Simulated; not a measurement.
# Ni2Ca2S2O2, r2SCAN +U: a self-consistent calculation at fixed positions

Program: an electronic-structure code (development build), plane waves with its own PAW datasets. The cell is a known structure type with other elements put in, then strained and with its atoms displaced. It was generated, and needn't be a real material.

## Input

Lengths are in Å, energies in eV and positions fractional. Keys for the starting density, mixing and convergence are left out.

```yaml
crystal:
  lattice:
    - [1.968709, 3.24752, -0.106514]
    - [-1.906537, 3.211625, 0.010487]
    - [-0.353912, -0.167703, 11.444456]
  atoms:
    - { symbol: Ni, position: [0.007223, 0.993794, 0.44582] }
    - { symbol: Ni, position: [0.007269, 0.985117, 0.93448] }
    - { symbol: Ca, position: [0.339388, 0.319052, 0.705377] }
    - { symbol: Ca, position: [0.667349, 0.672083, 0.208309] }
    - { symbol: S, position: [0.679102, 0.665178, 0.529726] }
    - { symbol: S, position: [0.331491, 0.33145, 0.023554] }
    - { symbol: O, position: [0.994743, 0.996923, 0.2777] }
    - { symbol: O, position: [0.993604, 0.995121, 0.775006] }
kpoints:
  mp_grid: { grid: [5, 6, 2], shift: [0.0, 0.0, 0.0] }
magnetization:
  spin_polarized: true
scf:
  occupations: { method: fermi_dirac, width: 0.1134 }
hamiltonian:
  pseudopotentials: { kind: paw }
  xc: r2scan
  hubbard:
    projectors: all-electron-ortho-atomic
    sites: [{ species: Ni, l: d, u_eff: 4.35 }]
total_charge: -1
basis:
  ecutwfc: 500
```

## Result

- Free energy: -18281.0351 eV per cell, -2285.1294 eV per atom (its zero depends on the PAW datasets)
- Energy extrapolated to zero smearing: -18280.9943 eV per cell
- Valence electrons: 81
- k-points at the start of the run: 32
- Spin: collinear
- Total spin moment of the cell: about 3.0 μB

Electrons near each atom are the smooth valence density's integral over a sphere (radii in Å: Ni 1.38, Ca 1.40, S 1.32, O 0.95). The spheres may overlap, only waves up to 11 Å⁻¹ are summed, and the values aren't ionic charges. The spin moments are the program's own, from other spheres that don't overlap.

| Atom | Electrons | Spin moment, μB |
|---|---|---|
| Ni 1 | 17.62 | 1.19 |
| Ni 2 | 17.75 | 1.26 |
| Ca 3 | 8.54 | 0.00 |
| Ca 4 | 8.54 | 0.00 |
| S 5 | 5.51 | 0.07 |
| S 6 | 5.49 | 0.08 |
| O 7 | 5.72 | 0.03 |
| O 8 | 5.75 | 0.05 |

Long-wave Fourier components of the smooth valence density, as its integral over the cell times exp(-iG·r), in electrons:

| h k l | d, Å | Re | Im |
|---|---|---|---|
| 0 0 1 | 11.425 | -0.71 | 1.34 |
| 0 0 2 | 5.713 | 8.53 | 14.4 |
| 0 0 3 | 3.808 | -2.17 | 1.89 |
| 1 0 0 | 3.345 | 29.0 | -0.73 |
| 0 1 0 | 3.293 | 29.4 | 1.95 |
| 1 0 -1 | 3.270 | -9.58 | -3.37 |
| 1 1 0 | 3.228 | 27.9 | 1.22 |
| 0 1 1 | 3.196 | 8.41 | -0.47 |
| 1 0 1 | 3.153 | 8.25 | -1.70 |
| 0 1 -1 | 3.134 | -9.30 | -2.59 |
| 1 1 -1 | 3.130 | 8.69 | 2.06 |
| 1 1 1 | 3.083 | -9.20 | 3.48 |
| 1 0 -2 | 2.975 | 12.7 | -26.5 |
| 0 1 2 | 2.900 | 11.3 | 25.4 |

This state isn't known to be the ground state.
